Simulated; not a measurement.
# F6Cr2K2, r2SCAN: a self-consistent calculation at fixed positions

Program: an electronic-structure code (development build), plane waves with its own PAW datasets. The cell is a slab in vacuum. It was generated, and needn't be a real material.

## Input

Lengths are in Å, energies in eV and positions fractional. Keys for the starting density, mixing and convergence are left out.

```yaml
crystal:
  lattice:
    - [5.841817, 0.0, 0.0]
    - [-0.196998, -5.896802, 0.0]
    - [0.0, 0.0, 19.58299935]
  atoms:
    - { symbol: F, position: [0.173875, 0.382773, 0.5509447], spin: 0.0 }
    - { symbol: F, position: [0.655362, 0.871359, 0.55903253], spin: 0.0 }
    - { symbol: Cr, position: [0.924826, 0.130204, 0.56595004], spin: 3.0 }
    - { symbol: Cr, position: [0.386192, 0.65328, 0.54502447], spin: 3.0 }
    - { symbol: K, position: [0.389554, 0.130329, 0.44794202], spin: 0.0 }
    - { symbol: K, position: [0.890521, 0.604717, 0.44547375], spin: 0.0 }
    - { symbol: F, position: [0.406749, 0.591736, 0.43404996], spin: 0.0 }
    - { symbol: F, position: [0.149386, 0.869335, 0.54902853], spin: 0.0 }
    - { symbol: F, position: [0.845263, 0.146848, 0.44735298], spin: 0.0 }
    - { symbol: F, position: [0.638502, 0.435041, 0.54339213], spin: 0.0 }
kpoints:
  mp_grid: { grid: [3, 3, 1], shift: [0.5, 0.5, 0.0] }
magnetization:
  spin_polarized: true
scf:
  occupations: { method: fermi_dirac, width: 0.0816 }
hamiltonian:
  pseudopotentials: { kind: paw }
  xc: r2scan
efield:
  axis: 3
  dipole_correction: true
basis:
  ecutwfc: 500
```

## Result

- Free energy: -14717.3741 eV per cell, -1471.7374 eV per atom (its zero depends on the PAW datasets)
- Energy extrapolated to zero smearing: -14717.3530 eV per cell
- Valence electrons: 88
- k-points at the start of the run: 5
- Spin: collinear
- Total spin moment of the cell: about 8.0 μB

Electrons near each atom are the smooth valence density's integral over a sphere (radii in Å: F 0.96, Cr 1.40, K 1.40). The spheres may overlap, only waves up to 11 Å⁻¹ are summed, and the values aren't ionic charges. The spin moments are the program's own, from other spheres that don't overlap.

| Atom | Electrons | Spin moment, μB |
|---|---|---|
| F 1 | 6.75 | 0.02 |
| F 2 | 6.73 | 0.01 |
| Cr 3 | 12.78 | 3.29 |
| Cr 4 | 13.43 | 2.92 |
| K 5 | 7.81 | 0.00 |
| K 6 | 7.81 | 0.00 |
| F 7 | 6.70 | 0.03 |
| F 8 | 6.77 | 0.03 |
| F 9 | 6.69 | 0.03 |
| F 10 | 6.73 | 0.00 |

Long-wave Fourier components of the smooth valence density, as its integral over the cell times exp(-iG·r), in electrons:

| h k l | d, Å | Re | Im |
|---|---|---|---|
| 0 0 1 | 19.583 | -82.1 | 7.26 |
| 0 0 2 | 9.791 | 65.7 | -13.5 |
| 0 0 3 | 6.528 | -42.0 | 17.9 |
| 0 1 0 | 5.897 | -3.02 | 1.09 |
| 1 0 0 | 5.839 | -1.29 | -1.18 |
| 0 1 1 | 5.646 | 2.29 | 1.31 |
| 0 1 -1 | 5.646 | 3.97 | -3.71 |
| 1 0 1 | 5.595 | 1.97 | 3.67 |
| 1 0 -1 | 5.595 | 1.01 | -1.00 |
| 0 1 2 | 5.051 | -1.52 | -2.67 |
| 0 1 -2 | 5.051 | -5.28 | 5.59 |
| 1 0 2 | 5.015 | -3.23 | -5.61 |
| 1 0 -2 | 5.015 | -0.83 | 2.14 |
| 0 0 4 | 4.896 | 15.7 | -20.1 |

This state isn't known to be the ground state.
